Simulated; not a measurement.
# ZrBi3, a composed functional: a self-consistent calculation at fixed positions

Program: an electronic-structure code (development build), plane waves with its own PAW datasets. The cell is a known structure type with other elements put in, then strained and with its atoms displaced. It was generated, and needn't be a real material.

## Input

Lengths are in Å, energies in eV and positions fractional. Keys for the starting density, mixing and convergence are left out.

```yaml
crystal:
  lattice:
    - [4.650271, -0.017069, 0.067917]
    - [-0.017069, 4.480303, -0.048173]
    - [0.067917, -0.048173, 4.638664]
  atoms:
    - { symbol: Zr, position: [0.988507, 0.983254, 0.02106] }
    - { symbol: Bi, position: [0.96296, 0.412098, 0.55193] }
    - { symbol: Bi, position: [0.474767, 0.991815, 0.510031] }
    - { symbol: Bi, position: [0.435335, 0.487964, 0.992655] }
kpoints:
  mp_grid: { grid: [2, 3, 3], shift: [0, 0, 0] }
magnetization:
  spin_polarized: false
scf:
  occupations: { method: fermi_dirac }
hamiltonian:
  pseudopotentials: { kind: paw }
  xc:
    exchange: pbe
    correlation: pbe
    exx: { coeff: 0.439, omega: 0.321 }
basis:
  ecutwfc: 420
```

## Result

The hybrid ran on the mesh above. Its free energy and density were then corrected to a 4×4×4 mesh, by adding the change that a PBE run showed between the two meshes.

- Free energy: -41395.9111 eV per cell, -10348.9778 eV per atom (its zero depends on the PAW datasets)
- Valence electrons: 57
- k-points at the start of the run: 10
- Spin: not polarised

Electrons near each atom are the smooth valence density's integral over a sphere (radii in Å: Zr 1.40, Bi 1.40). The spheres may overlap, only waves up to 11 Å⁻¹ are summed, and the values aren't ionic charges.

| Atom | Electrons |
|---|---|
| Zr 1 | 9.92 |
| Bi 2 | 13.05 |
| Bi 3 | 13.01 |
| Bi 4 | 13.02 |

Long-wave Fourier components of the smooth valence density, as its integral over the cell times exp(-iG·r), in electrons:

| h k l | d, Å | Re | Im |
|---|---|---|---|
| 1 0 0 | 4.649 | -1.85 | -3.02 |
| 0 0 1 | 4.636 | -2.07 | 3.66 |
| 0 1 0 | 4.479 | -0.98 | -5.16 |
| 1 0 1 | 3.332 | -1.45 | -2.61 |
| 0 1 -1 | 3.256 | -5.51 | 6.81 |
| 1 -1 0 | 3.237 | -2.25 | 4.34 |
| 1 0 -1 | 3.236 | -0.75 | -4.49 |
| 1 1 0 | 3.214 | -0.58 | -2.85 |
| 0 1 1 | 3.188 | -2.43 | 0.77 |
| 1 -1 1 | 2.699 | 24.0 | -2.15 |
| 1 1 1 | 2.648 | 23.7 | 7.63 |
| 1 1 -1 | 2.635 | 20.3 | 12.2 |
| 1 -1 -1 | 2.611 | 24.5 | 3.51 |
| 2 0 0 | 2.324 | 18.4 | 9.00 |

This state isn't known to be the ground state.
